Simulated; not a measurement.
# O2V2Cs2, a composed functional: a self-consistent calculation at fixed positions

Program: an electronic-structure code (development build), plane waves with its own PAW datasets. The cell is a known structure type with other elements put in, at an estimated volume. It was generated, and needn't be a real material.

## Input

Lengths are in Å, energies in eV and positions fractional. Keys for the starting density, mixing and convergence are left out.

```yaml
crystal:
  lattice:
    - [5.838148, 0.0, 0.0]
    - [2.919074, -5.066194, 0.0]
    - [0.0, 0.0, -5.033535]
  atoms:
    - { symbol: O, position: [0.8739, 0.2522, 0.75] }
    - { symbol: O, position: [0.1261, 0.7478, 0.25] }
    - { symbol: V, position: [0.0, 0.0, 0.0], spin: 2.0 }
    - { symbol: V, position: [0.0, 0.0, 0.5], spin: -2.0 }
    - { symbol: Cs, position: [0.3285, 0.343, 0.75] }
    - { symbol: Cs, position: [0.6715, 0.657, 0.25] }
kpoints:
  mp_grid: { grid: [4, 4, 4], shift: [0, 0, 0] }
magnetization:
  spin_polarized: true
scf:
  occupations: { method: fermi_dirac, width: 0.0915 }
hamiltonian:
  pseudopotentials: { kind: paw }
  xc: { exchange: pbe, correlation: pbe, exx: { coeff: 0.389 } }
basis:
  ecutwfc: 420
```

## Result

- Free energy: -18311.7611 eV per cell, -3051.9602 eV per atom (its zero depends on the PAW datasets)
- Energy extrapolated to zero smearing: -18311.7602 eV per cell
- Valence electrons: 56
- k-points at the start of the run: 24
- Spin: collinear
- Total spin moment of the cell: about 1.5 μB

Electrons near each atom are the smooth valence density's integral over a sphere (radii in Å: O 0.95, V 1.40, Cs 1.40). The spheres may overlap, only waves up to 11 Å⁻¹ are summed, and the values aren't ionic charges. The spin moments are the program's own, from other spheres that don't overlap.

| Atom | Electrons | Spin moment, μB |
|---|---|---|
| O 1 | 5.87 | 0.04 |
| O 2 | 5.87 | 0.04 |
| V 3 | 13.14 | 1.75 |
| V 4 | 13.04 | -1.27 |
| Cs 5 | 6.72 | 0.02 |
| Cs 6 | 6.72 | 0.02 |

Long-wave Fourier components of the smooth valence density, as its integral over the cell times exp(-iG·r), in electrons:

| h k l | d, Å | Re | Im |
|---|---|---|---|
| 0 1 0 | 5.066 | 15.1 | 0.00 |
| 1 0 0 | 5.059 | 24.0 | 0.00 |
| 1 1 0 | 5.059 | 24.0 | 0.00 |
| 0 0 1 | 5.034 | 0.07 | 0.00 |
| 0 1 1 | 3.571 | 16.6 | 0.00 |
| 0 1 -1 | 3.571 | -16.5 | 0.00 |
| 1 0 1 | 3.568 | 0.16 | 0.00 |
| 1 0 -1 | 3.568 | 0.05 | 0.00 |
| 1 1 1 | 3.568 | 0.05 | 0.00 |
| 1 1 -1 | 3.568 | 0.16 | 0.00 |
| 1 2 0 | 2.924 | 15.5 | 0.00 |
| 1 -1 0 | 2.924 | 15.5 | 0.00 |
| 2 1 0 | 2.919 | 30.9 | 0.00 |
| 0 2 0 | 2.533 | 5.14 | 0.00 |

This state isn't known to be the ground state.
